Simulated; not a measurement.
# B4H4Er2, PBE: a self-consistent calculation at fixed positions

Program: an electronic-structure code (development build), plane waves with its own PAW datasets. The cell is a known structure type with other elements put in, at an estimated volume. It was generated, and needn't be a real material.

## Input

Lengths are in Å, energies in eV and positions fractional. Keys for the starting density, mixing and convergence are left out.

```yaml
crystal:
  lattice:
    - [7.20286277, 0.0, 0.0]
    - [-1.80071519, 3.11893252, 0.0]
    - [0.0, 0.0, 3.67681022]
  atoms:
    - { symbol: B, position: [0.16665, 0.6667, 0.5] }
    - { symbol: B, position: [0.66665, 0.6667, 0.5] }
    - { symbol: B, position: [0.3333, 0.3333, 0.5] }
    - { symbol: B, position: [0.8333, 0.3333, 0.5] }
    - { symbol: H, position: [0.33335, 0.3333, 0.0] }
    - { symbol: H, position: [0.83335, 0.3333, 0.0] }
    - { symbol: H, position: [0.1667, 0.6667, 0.0] }
    - { symbol: H, position: [0.6667, 0.6667, 0.0] }
    - { symbol: Er, position: [0.0, 0.0, 0.0], spin: 3.0 }
    - { symbol: Er, position: [0.5, 0.0, 0.0], spin: -3.0 }
kpoints:
  mp_grid: { grid: [3, 6, 5], shift: [0.0, 0.0, 0.0] }
magnetization:
  spin_polarized: true
scf:
  occupations: { method: fermi_dirac, width: 0.0191 }
hamiltonian:
  pseudopotentials: { kind: paw }
  xc: pbe
basis:
  ecutwfc: 420
```

## Result

- Free energy: -24862.4344 eV per cell, -2486.2434 eV per atom (its zero depends on the PAW datasets)
- Energy extrapolated to zero smearing: -24862.4290 eV per cell
- Valence electrons: 60
- k-points at the start of the run: 46 (the crystal's symmetry wasn't imposed)
- Spin: collinear
- Total spin moment of the cell: about 0.0 μB

Electrons near each atom are the smooth valence density's integral over a sphere (radii in Å: B 1.15, H 0.66, Er 1.40). The spheres may overlap, only waves up to 11 Å⁻¹ are summed, and the values aren't ionic charges. The spin moments are the program's own, from other spheres that don't overlap.

| Atom | Electrons | Spin moment, μB |
|---|---|---|
| B 1 | 2.65 | -0.01 |
| B 2 | 2.65 | 0.01 |
| B 3 | 2.65 | 0.01 |
| B 4 | 2.65 | -0.01 |
| H 5 | 0.70 | 0.00 |
| H 6 | 0.70 | 0.00 |
| H 7 | 0.70 | 0.00 |
| H 8 | 0.70 | 0.00 |
| Er 9 | 20.26 | 2.51 |
| Er 10 | 20.26 | -2.51 |

Long-wave Fourier components of the smooth valence density, as its integral over the cell times exp(-iG·r), in electrons:

| h k l | d, Å | Re | Im |
|---|---|---|---|
| 0 0 1 | 3.677 | 28.6 | 0.00 |
| 0 1 0 | 3.119 | 25.5 | 0.00 |
| 2 0 0 | 3.119 | 25.5 | 0.00 |
| 2 -1 0 | 3.119 | 25.5 | 0.00 |
| 0 1 1 | 2.378 | 24.7 | 0.00 |
| 0 1 -1 | 2.378 | 24.7 | 0.00 |
| 2 0 1 | 2.378 | 24.7 | 0.00 |
| 2 0 -1 | 2.378 | 24.7 | 0.00 |
| 2 -1 1 | 2.378 | 24.7 | 0.00 |
| 2 -1 -1 | 2.378 | 24.7 | 0.00 |
| 0 0 2 | 1.838 | 21.2 | 0.00 |
| 2 1 0 | 1.801 | 20.1 | 0.00 |
| 2 -2 0 | 1.801 | 20.1 | 0.00 |
| 4 -1 0 | 1.801 | 20.1 | 0.00 |

This state isn't known to be the ground state. An open f shell has many self-consistent states, and a run often ends in a higher one.
